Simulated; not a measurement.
# Ag3Nb3Te6, a composed functional: a self-consistent calculation at fixed positions

Program: an electronic-structure code (development build), plane waves with its own PAW datasets. The cell is a known structure type with other elements put in, at an estimated volume. It was generated, and needn't be a real material.

## Input

Lengths are in Å, energies in eV and positions fractional. Keys for the starting density, mixing and convergence are left out.

```yaml
crystal:
  lattice:
    - [2.10457368, 3.64522623, 0.0]
    - [-2.10457368, 3.64522623, 0.0]
    - [0.0, 0.0, 19.54784985]
  atoms:
    - { symbol: Ag, position: [0.0, 0.0, 0.5] }
    - { symbol: Ag, position: [0.33333, 0.33334, 0.66667] }
    - { symbol: Ag, position: [0.66667, 0.66666, 0.33333] }
    - { symbol: Nb, position: [0.0, 0.0, 0.0] }
    - { symbol: Nb, position: [0.33333, 0.33334, 0.163] }
    - { symbol: Nb, position: [0.66667, 0.66666, 0.837] }
    - { symbol: Te, position: [0.0, 0.0, 0.25] }
    - { symbol: Te, position: [0.0, 0.0, 0.75] }
    - { symbol: Te, position: [0.33333, 0.33334, 0.417] }
    - { symbol: Te, position: [0.66667, 0.66666, 0.583] }
    - { symbol: Te, position: [0.33333, 0.33334, 0.917] }
    - { symbol: Te, position: [0.66667, 0.66666, 0.083] }
kpoints:
  mp_grid: { grid: [5, 5, 1], shift: [0.0, 0.0, 0.0] }
magnetization:
  spin_polarized: false
scf:
  occupations: { method: fermi_dirac }
  lower_state_search: "off"
hamiltonian:
  pseudopotentials: { kind: paw }
  xc: { exchange: slater, correlation: vwn5 }
basis:
  ecutwfc: 420
```

## Result

- Free energy: -76669.4863 eV per cell, -6389.1239 eV per atom (its zero depends on the PAW datasets)
- Energy extrapolated to zero smearing: -76669.2288 eV per cell
- Valence electrons: 192
- k-points at the start of the run: 5
- Spin: not polarised

Electrons near each atom are the smooth valence density's integral over a sphere (radii in Å: Ag 1.40, Nb 1.40, Te 1.40). The spheres may overlap, only waves up to 11 Å⁻¹ are summed, and the values aren't ionic charges.

| Atom | Electrons |
|---|---|
| Ag 1 | 18.02 |
| Ag 2 | 18.02 |
| Ag 3 | 18.02 |
| Nb 4 | 11.18 |
| Nb 5 | 11.15 |
| Nb 6 | 11.15 |
| Te 7 | 14.15 |
| Te 8 | 14.15 |
| Te 9 | 14.06 |
| Te 10 | 14.06 |
| Te 11 | 14.28 |
| Te 12 | 14.28 |

Long-wave Fourier components of the smooth valence density, as its integral over the cell times exp(-iG·r), in electrons:

| h k l | d, Å | Re | Im |
|---|---|---|---|
| 0 0 1 | 19.548 | -11.6 | 0.00 |
| 0 0 2 | 9.774 | 1.21 | 0.00 |
| 0 0 3 | 6.516 | 6.25 | 0.00 |
| 0 0 4 | 4.887 | -1.15 | 0.00 |
| 0 0 5 | 3.910 | -14.0 | 0.00 |
| 0 1 1 | 3.583 | 6.10 | 0.00 |
| 0 1 -1 | 3.583 | -12.5 | 0.00 |
| 1 0 1 | 3.583 | 6.10 | 0.00 |
| 1 0 -1 | 3.583 | -12.5 | 0.00 |
| 1 1 1 | 3.583 | -12.5 | 0.00 |
| 1 1 -1 | 3.583 | 6.10 | 0.00 |
| 0 1 2 | 3.415 | -0.80 | 0.00 |
| 0 1 -2 | 3.415 | 1.76 | 0.00 |
| 1 0 2 | 3.415 | -0.80 | 0.00 |

This state isn't known to be the ground state.
